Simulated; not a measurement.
# BaTiO3, a composed functional: a self-consistent calculation at fixed positions

Program: an electronic-structure code (development build), plane waves with its own PAW datasets. The cell matches entry 2100860 of the Crystallography Open Database, at 1.028 times its volume per atom.

## Input

Lengths are in Å, energies in eV and positions fractional. Keys for the starting density, mixing and convergence are left out.

```yaml
crystal:
  lattice:
    - [4.037187, 0.0, 0.0]
    - [0.0, 4.037187, 0.0]
    - [0.0, 0.0, 4.055557]
  atoms:
    - { symbol: Ba, position: [0.0, 0.0, 0.0], spin: 0.0 }
    - { symbol: Ti, position: [0.5, 0.5, 0.5], spin: 1.0 }
    - { symbol: O, position: [0.5, 0.5, 0.0], spin: 0.0 }
    - { symbol: O, position: [0.5, 0.0, 0.5], spin: 0.0 }
    - { symbol: O, position: [0.0, 0.5, 0.5], spin: 0.0 }
kpoints:
  mp_grid: { grid: [3, 3, 3], shift: [0, 0, 0] }
magnetization:
  spin_polarized: true
scf:
  occupations: { method: fermi_dirac }
hamiltonian:
  pseudopotentials: { kind: paw }
  xc:
    exchange: pbe
    correlation: pbe
    exx: { coeff: 0.495, omega: 0.102 }
basis:
  ecutwfc: 420
```

## Result

The hybrid ran on the mesh above. Its free energy and density were then corrected to a 5×5×5 mesh, by adding the change that a PBE run showed between the two meshes.

- Free energy: -10167.8035 eV per cell, -2033.5607 eV per atom (its zero depends on the PAW datasets)
- Valence electrons: 40
- k-points at the start of the run: 6
- Spin: collinear, with every site's spin moment under 0.01 μB

Electrons near each atom are the smooth valence density's integral over a sphere (radii in Å: Ba 1.40, Ti 1.40, O 0.95). The spheres may overlap, only waves up to 11 Å⁻¹ are summed, and the values aren't ionic charges.

| Atom | Electrons |
|---|---|
| Ba 1 | 7.39 |
| Ti 2 | 11.31 |
| O 3 | 5.77 |
| O 4 | 5.77 |
| O 5 | 5.77 |

Long-wave Fourier components of the smooth valence density, as its integral over the cell times exp(-iG·r), in electrons:

| h k l | d, Å | Re | Im |
|---|---|---|---|
| 0 0 1 | 4.056 | -8.43 | 0.00 |
| 0 1 0 | 4.037 | -8.43 | 0.00 |
| 1 0 0 | 4.037 | -8.43 | 0.00 |
| 0 1 1 | 2.861 | 5.39 | 0.00 |
| 0 1 -1 | 2.861 | 5.39 | 0.00 |
| 1 0 1 | 2.861 | 5.39 | 0.00 |
| 1 0 -1 | 2.861 | 5.39 | 0.00 |
| 1 1 0 | 2.855 | 5.38 | 0.00 |
| 1 -1 0 | 2.855 | 5.38 | 0.00 |
| 1 1 1 | 2.334 | 7.40 | 0.00 |
| 1 1 -1 | 2.334 | 7.40 | 0.00 |
| 1 -1 1 | 2.334 | 7.40 | 0.00 |
| 1 -1 -1 | 2.334 | 7.40 | 0.00 |
| 0 0 2 | 2.028 | 15.1 | 0.00 |

This state isn't known to be the ground state.
